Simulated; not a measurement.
# Os2Sb4, a composed functional: a self-consistent calculation at fixed positions

Program: an electronic-structure code (development build), plane waves with its own PAW datasets. The cell matches entry 9009918 of the Crystallography Open Database, at 1.018 times its volume per atom.

## Input

Lengths are in Å, energies in eV and positions fractional. Keys for the starting density, mixing and convergence are left out.

```yaml
crystal:
  lattice:
    - [5.97735, 0.0, 0.0]
    - [0.0, 6.728103, 0.0]
    - [0.0, 0.0, 3.230492]
  atoms:
    - { symbol: Os, position: [0.0, 0.0, 0.0] }
    - { symbol: Os, position: [0.5, 0.5, 0.5] }
    - { symbol: Sb, position: [0.1848, 0.3596, 0.0] }
    - { symbol: Sb, position: [0.8152, 0.6404, 0.0] }
    - { symbol: Sb, position: [0.6848, 0.1404, 0.5] }
    - { symbol: Sb, position: [0.3152, 0.8596, 0.5] }
kpoints:
  mp_grid: { grid: [2, 2, 4], shift: [0, 0, 0] }
magnetization:
  spin_polarized: false
scf:
  occupations: { method: fermi_dirac }
hamiltonian:
  pseudopotentials: { kind: paw }
  xc: { exchange: pbe, correlation: pbe, exx: { coeff: 0.086 } }
basis:
  ecutwfc: 420
```

## Result

The hybrid ran on the mesh above. Its free energy and density were then corrected to a 3×3×6 mesh, by adding the change that a PBE run showed between the two meshes.

- Free energy: -48711.0903 eV per cell, -8118.5150 eV per atom (its zero depends on the PAW datasets)
- Valence electrons: 92
- k-points at the start of the run: 12
- Spin: not polarised

Electrons near each atom are the smooth valence density's integral over a sphere (radii in Å: Os 1.40, Sb 1.40). The spheres may overlap, only waves up to 11 Å⁻¹ are summed, and the values aren't ionic charges.

| Atom | Electrons |
|---|---|
| Os 1 | 14.98 |
| Os 2 | 14.98 |
| Sb 3 | 13.25 |
| Sb 4 | 13.25 |
| Sb 5 | 13.25 |
| Sb 6 | 13.25 |

Long-wave Fourier components of the smooth valence density, as its integral over the cell times exp(-iG·r), in electrons:

| h k l | d, Å | Re | Im |
|---|---|---|---|
| 1 1 0 | 4.469 | 13.0 | 0.00 |
| 1 -1 0 | 4.469 | 13.0 | 0.00 |
| 0 2 0 | 3.364 | 12.8 | 0.00 |
| 2 0 0 | 2.989 | -6.01 | 0.00 |
| 1 2 0 | 2.932 | 31.1 | 0.00 |
| 1 -2 0 | 2.932 | -31.1 | 0.00 |
| 0 1 1 | 2.912 | -4.30 | 0.00 |
| 0 1 -1 | 2.912 | -4.30 | 0.00 |
| 1 0 1 | 2.842 | 30.9 | 0.00 |
| 1 0 -1 | 2.842 | 30.9 | 0.00 |
| 2 1 0 | 2.731 | -18.4 | 0.00 |
| 2 -1 0 | 2.731 | 18.4 | 0.00 |
| 1 1 1 | 2.618 | -22.2 | 0.00 |
| 1 1 -1 | 2.618 | -22.2 | 0.00 |

This state isn't known to be the ground state.
